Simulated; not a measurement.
# Gd2Mo2Cl6, PBE: a self-consistent calculation at fixed positions

Program: an electronic-structure code (development build), plane waves with its own PAW datasets. The cell is a known structure type with other elements put in, then strained and with its atoms displaced. It was generated, and needn't be a real material.

## Input

Lengths are in Å, energies in eV and positions fractional. Keys for the starting density, mixing and convergence are left out.

```yaml
crystal:
  lattice:
    - [3.656422, 5.836654, -0.039835]
    - [-3.521576, 5.7588, 0.084885]
    - [-0.106981, 0.02231, 5.86445]
  atoms:
    - { symbol: Gd, position: [0.34732, 0.323138, 0.753675] }
    - { symbol: Gd, position: [0.66021, 0.590993, 0.275312] }
    - { symbol: Mo, position: [0.953371, 0.99766, 0.016389] }
    - { symbol: Mo, position: [0.016729, 0.985221, 0.51018] }
    - { symbol: Cl, position: [0.196168, 0.725559, 0.287862] }
    - { symbol: Cl, position: [0.333448, 0.806642, 0.785157] }
    - { symbol: Cl, position: [0.160907, 0.137444, 0.328902] }
    - { symbol: Cl, position: [0.776581, 0.319479, 0.721382] }
    - { symbol: Cl, position: [0.671172, 0.165273, 0.292648] }
    - { symbol: Cl, position: [0.794835, 0.856849, 0.681816] }
kpoints:
  mp_grid: { grid: [3, 3, 3], shift: [0.5, 0.5, 0.0] }
magnetization:
  spin_polarized: false
scf:
  occupations: { method: fermi_dirac }
  lower_state_search: "off"
hamiltonian:
  pseudopotentials: { kind: paw }
  xc: pbe
basis:
  ecutwfc: 420
```

## Result

- Free energy: -35043.4309 eV per cell, -3504.3431 eV per atom (its zero depends on the PAW datasets)
- Energy extrapolated to zero smearing: -35042.4154 eV per cell
- Valence electrons: 106
- k-points at the start of the run: 14
- Spin: not polarised

Electrons near each atom are the smooth valence density's integral over a sphere (radii in Å: Gd 1.40, Mo 1.40, Cl 1.28). The spheres may overlap, only waves up to 11 Å⁻¹ are summed, and the values aren't ionic charges.

| Atom | Electrons |
|---|---|
| Gd 1 | 15.77 |
| Gd 2 | 15.80 |
| Mo 3 | 12.62 |
| Mo 4 | 13.63 |
| Cl 5 | 6.58 |
| Cl 6 | 6.25 |
| Cl 7 | 6.64 |
| Cl 8 | 6.32 |
| Cl 9 | 6.36 |
| Cl 10 | 6.36 |

Long-wave Fourier components of the smooth valence density, as its integral over the cell times exp(-iG·r), in electrons:

| h k l | d, Å | Re | Im |
|---|---|---|---|
| 1 0 0 | 6.163 | 8.39 | 3.66 |
| 0 1 0 | 6.039 | 13.4 | -3.02 |
| 0 0 1 | 5.862 | -10.0 | 0.03 |
| 1 1 0 | 5.796 | 27.2 | 0.70 |
| 1 0 -1 | 4.304 | -15.0 | 3.20 |
| 0 1 1 | 4.280 | 11.6 | 2.48 |
| 1 0 1 | 4.192 | 11.5 | -2.81 |
| 1 1 1 | 4.139 | -19.6 | -3.37 |
| 0 1 -1 | 4.136 | -13.2 | -2.83 |
| 1 1 -1 | 4.105 | 18.6 | 11.5 |
| 1 -1 0 | 3.587 | 31.8 | -6.34 |
| 2 1 0 | 3.435 | 27.3 | 6.08 |
| 1 2 0 | 3.370 | 28.6 | 14.6 |
| 1 -1 -1 | 3.109 | 1.33 | 3.94 |

This state isn't known to be the ground state.
